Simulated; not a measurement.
# Al2HgSe4, r2SCAN: a self-consistent calculation at fixed positions

Program: an electronic-structure code (development build), plane waves with its own PAW datasets. The cell is strained, with displaced atoms. It was generated, and needn't be a real material.

## Input

Lengths are in Å, energies in eV and positions fractional. Keys for the starting density, mixing and convergence are left out.

```yaml
crystal:
  lattice:
    - [0.033572, 5.52266, 0.073034]
    - [5.55684, 0.033572, -0.0146]
    - [2.808942, 2.709406, -5.203522]
  atoms:
    - { symbol: Al, position: [0.752732, 0.253187, 0.501669] }
    - { symbol: Hg, position: [0.002831, 0.9907, 0.002251] }
    - { symbol: Se, position: [0.404059, 0.415377, 0.719064] }
    - { symbol: Se, position: [0.582322, 0.130299, 0.274868] }
    - { symbol: Se, position: [0.878032, 0.845945, 0.727998] }
    - { symbol: Se, position: [0.140773, 0.597823, 0.274159] }
    - { symbol: Al, position: [0.495161, 0.503973, 0.993195] }
kpoints:
  mp_grid: { grid: [4, 4, 4], shift: [0.0, 0.0, 0.5] }
magnetization:
  spin_polarized: false
scf:
  occupations: { method: methfessel_paxton, width: 0.26 }
  lower_state_search: "off"
hamiltonian:
  pseudopotentials: { kind: paw }
  xc: r2scan
total_charge: -1
basis:
  ecutwfc: 500
```

## Result

- Free energy: -36815.7596 eV per cell, -5259.3942 eV per atom (its zero depends on the PAW datasets)
- Energy extrapolated to zero smearing: -36815.7534 eV per cell
- Valence electrons: 91
- k-points at the start of the run: 32
- Spin: not polarised

Electrons near each atom are the smooth valence density's integral over a sphere (radii in Å: Al 1.40, Hg 1.40, Se 1.40). The spheres may overlap, only waves up to 11 Å⁻¹ are summed, and the values aren't ionic charges.

| Atom | Electrons |
|---|---|
| Al 1 | 2.47 |
| Hg 2 | 18.89 |
| Se 3 | 15.37 |
| Se 4 | 15.34 |
| Se 5 | 15.35 |
| Se 6 | 15.39 |
| Al 7 | 2.67 |

Long-wave Fourier components of the smooth valence density, as its integral over the cell times exp(-iG·r), in electrons:

| h k l | d, Å | Re | Im |
|---|---|---|---|
| 0 0 1 | 5.231 | 7.97 | -0.20 |
| 1 0 0 | 4.937 | 10.4 | -0.89 |
| 0 1 1 | 4.919 | 10.0 | 0.26 |
| 0 1 0 | 4.896 | 9.05 | 1.70 |
| 1 0 1 | 4.830 | 10.7 | 0.53 |
| 1 1 1 | 3.941 | 15.9 | -0.26 |
| 1 -1 0 | 3.893 | 15.7 | -3.09 |
| 1 1 0 | 3.170 | 13.7 | 44.3 |
| 1 -1 -1 | 3.157 | 12.7 | -44.1 |
| 1 1 2 | 3.125 | 14.8 | -43.4 |
| 1 -1 1 | 3.090 | 14.6 | 42.0 |
| 1 0 -1 | 2.984 | 17.6 | -1.28 |
| 0 1 2 | 2.961 | 17.1 | -0.40 |
| 0 1 -1 | 2.947 | 18.1 | 2.99 |

This state isn't known to be the ground state.
